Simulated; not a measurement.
# GeO2Ce2, PBE: a self-consistent calculation at fixed positions

Program: an electronic-structure code (development build), plane waves with its own PAW datasets. The cell is a known structure type with other elements put in, then strained and with its atoms displaced. It was generated, and needn't be a real material.

## Input

Lengths are in Å, energies in eV and positions fractional. Keys for the starting density, mixing and convergence are left out.

```yaml
crystal:
  lattice:
    - [-7.9e-05, 3.850235, 0.000116]
    - [3.850536, -7.9e-05, -0.000197]
    - [1.925564, 1.924879, -6.57277]
  atoms:
    - { symbol: Ge, position: [0.935242, 0.956041, 0.059367] }
    - { symbol: O, position: [0.251686, 0.819512, 0.45539] }
    - { symbol: O, position: [0.839287, 0.321444, 0.462077] }
    - { symbol: Ce, position: [0.388447, 0.428236, 0.308956] }
    - { symbol: Ce, position: [0.698057, 0.655937, 0.700605] }
kpoints:
  mp_grid: { grid: [5, 5, 3], shift: [0.5, 0.5, 0.0] }
magnetization:
  spin_polarized: false
scf:
  occupations: { method: fermi_dirac }
  lower_state_search: "off"
hamiltonian:
  pseudopotentials: { kind: paw }
  xc: pbe
basis:
  ecutwfc: 420
```

## Result

- Free energy: -18586.5251 eV per cell, -3717.3050 eV per atom (its zero depends on the PAW datasets)
- Energy extrapolated to zero smearing: -18586.3739 eV per cell
- Valence electrons: 50
- k-points at the start of the run: 38
- Spin: not polarised

Electrons near each atom are the smooth valence density's integral over a sphere (radii in Å: Ge 1.40, O 0.95, Ce 1.40). The spheres may overlap, only waves up to 11 Å⁻¹ are summed, and the values aren't ionic charges.

| Atom | Electrons |
|---|---|
| Ge 1 | 12.81 |
| O 2 | 5.77 |
| O 3 | 5.76 |
| Ce 4 | 9.80 |
| Ce 5 | 9.30 |

Long-wave Fourier components of the smooth valence density, as its integral over the cell times exp(-iG·r), in electrons:

| h k l | d, Å | Re | Im |
|---|---|---|---|
| 0 0 1 | 6.573 | -5.38 | -7.47 |
| 0 1 1 | 3.695 | 6.79 | 0.32 |
| 0 1 0 | 3.695 | 1.36 | 5.39 |
| 1 0 0 | 3.695 | 5.88 | 5.36 |
| 1 0 1 | 3.695 | 0.96 | 2.71 |
| 0 0 2 | 3.286 | 7.50 | -1.63 |
| 0 1 2 | 2.893 | 16.2 | -7.04 |
| 1 0 -1 | 2.892 | 12.9 | 5.77 |
| 0 1 -1 | 2.892 | 14.7 | 4.03 |
| 1 0 2 | 2.892 | 19.4 | -5.18 |
| 1 -1 0 | 2.723 | 8.40 | -0.15 |
| 1 1 1 | 2.723 | 7.77 | 2.42 |
| 1 -1 -1 | 2.515 | 11.5 | 3.24 |
| 1 1 2 | 2.515 | 13.0 | -0.08 |

This state isn't known to be the ground state.
